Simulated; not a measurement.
# PrPd, PBE: a self-consistent calculation at fixed positions

Program: an electronic-structure code (development build), plane waves with its own PAW datasets. The cell is a known structure type with other elements put in, then strained and with its atoms displaced. It was generated, and needn't be a real material.

## Input

Lengths are in Å, energies in eV and positions fractional. Keys for the starting density, mixing and convergence are left out.

```yaml
crystal:
  lattice:
    - [3.607773, -0.010646, 0.027252]
    - [-0.010646, 3.60376, -0.018691]
    - [0.027252, -0.018691, 3.537577]
  atoms:
    - { symbol: Pr, position: [0.999815, 0.036129, 0.001183] }
    - { symbol: Pd, position: [0.49078, 0.500379, 0.501359] }
kpoints:
  mp_grid: { grid: [5, 5, 5], shift: [0.0, 0.0, 0.5] }
magnetization:
  spin_polarized: false
scf:
  occupations: { method: fermi_dirac }
  lower_state_search: "off"
hamiltonian:
  pseudopotentials: { kind: paw }
  xc: pbe
basis:
  ecutwfc: 420
```

## Result

- Free energy: -13908.2765 eV per cell, -6954.1382 eV per atom (its zero depends on the PAW datasets)
- Energy extrapolated to zero smearing: -13908.0579 eV per cell
- Valence electrons: 31
- k-points at the start of the run: 63
- Spin: not polarised

Electrons near each atom are the smooth valence density's integral over a sphere (radii in Å: Pr 1.40, Pd 1.40). The spheres may overlap, only waves up to 11 Å⁻¹ are summed, and the values aren't ionic charges.

| Atom | Electrons |
|---|---|
| Pr 1 | 10.46 |
| Pd 2 | 17.29 |

Long-wave Fourier components of the smooth valence density, as its integral over the cell times exp(-iG·r), in electrons:

| h k l | d, Å | Re | Im |
|---|---|---|---|
| 1 0 0 | 3.607 | -6.22 | -0.77 |
| 0 1 0 | 3.604 | -6.42 | -1.57 |
| 0 0 1 | 3.537 | -6.24 | 0.06 |
| 1 -1 0 | 2.557 | 14.2 | 1.58 |
| 1 0 1 | 2.545 | 14.3 | 0.47 |
| 1 1 0 | 2.542 | 14.1 | -0.39 |
| 0 1 -1 | 2.538 | 14.1 | -0.86 |
| 0 1 1 | 2.511 | 13.9 | -1.07 |
| 1 0 -1 | 2.507 | 14.0 | 0.69 |
| 1 -1 1 | 2.090 | -5.04 | 0.22 |
| 1 1 1 | 2.068 | -5.01 | -1.00 |
| 1 1 -1 | 2.061 | -4.98 | -1.08 |
| 1 -1 -1 | 2.054 | -4.98 | 0.11 |
| 2 0 0 | 1.804 | 7.82 | 0.73 |

This state isn't known to be the ground state.
